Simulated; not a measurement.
# VSb, r2SCAN +U: a self-consistent calculation at fixed positions

Program: an electronic-structure code (development build), plane waves with its own PAW datasets. The cell is disordered. It was generated, and needn't be a real material.

## Input

Lengths are in Å, energies in eV and positions fractional. Keys for the starting density, mixing and convergence are left out.

```yaml
crystal:
  lattice:
    - [4.128789, -0.328102, -0.155454]
    - [-0.036497, 3.55407, -0.079741]
    - [-0.051449, 0.094161, 3.63066]
  atoms:
    - { symbol: V, position: [0.41124, 0.142623, 0.412251] }
    - { symbol: Sb, position: [0.814289, 0.68413, 0.936781] }
kpoints:
  mp_grid: { grid: [5, 5, 5], shift: [0.5, 0.0, 0.5] }
magnetization:
  spin_polarized: false
scf:
  occupations: { method: methfessel_paxton, width: 0.1813 }
  lower_state_search: "off"
hamiltonian:
  pseudopotentials: { kind: paw }
  xc: r2scan
  hubbard:
    projectors: all-electron-ortho-atomic
    sites: [{ species: V, l: d, u: 4.75, j: 0.49 }]
basis:
  ecutwfc: 500
```

## Result

- Free energy: -9410.4762 eV per cell, -4705.2381 eV per atom (its zero depends on the PAW datasets)
- Energy extrapolated to zero smearing: -9410.4764 eV per cell
- Valence electrons: 28
- k-points at the start of the run: 63
- Spin: not polarised

Electrons near each atom are the smooth valence density's integral over a sphere (radii in Å: V 1.40, Sb 1.40). The spheres may overlap, only waves up to 11 Å⁻¹ are summed, and the values aren't ionic charges.

| Atom | Electrons |
|---|---|
| V 1 | 11.55 |
| Sb 2 | 13.04 |

Eigenvalues of the Hubbard occupation matrices (for one spin):

- V 1 3d: 0.06 0.07 0.33 0.43 0.95

Long-wave Fourier components of the smooth valence density, as its integral over the cell times exp(-iG·r), in electrons:

| h k l | d, Å | Re | Im |
|---|---|---|---|
| 1 0 0 | 4.122 | -4.13 | 4.95 |
| 0 0 1 | 3.627 | 1.55 | -0.92 |
| 0 1 0 | 3.541 | 1.68 | 2.10 |
| 1 -1 0 | 2.812 | 4.73 | -13.9 |
| 1 0 -1 | 2.798 | 13.8 | 5.78 |
| 1 0 1 | 2.654 | 3.43 | 14.6 |
| 1 1 0 | 2.576 | -14.5 | 2.38 |
| 0 1 -1 | 2.535 | -1.02 | 14.9 |
| 0 1 1 | 2.532 | -12.4 | 7.67 |
| 1 -1 -1 | 2.262 | 6.37 | -1.16 |
| 1 -1 1 | 2.185 | 3.21 | 3.03 |
| 1 1 -1 | 2.135 | -1.91 | -2.38 |
| 1 1 1 | 2.067 | 0.19 | -1.10 |
| 2 0 0 | 2.061 | -1.42 | 9.68 |

A later search on this cell and these settings reached a state 355 meV per atom lower, so the state above isn't the ground state.
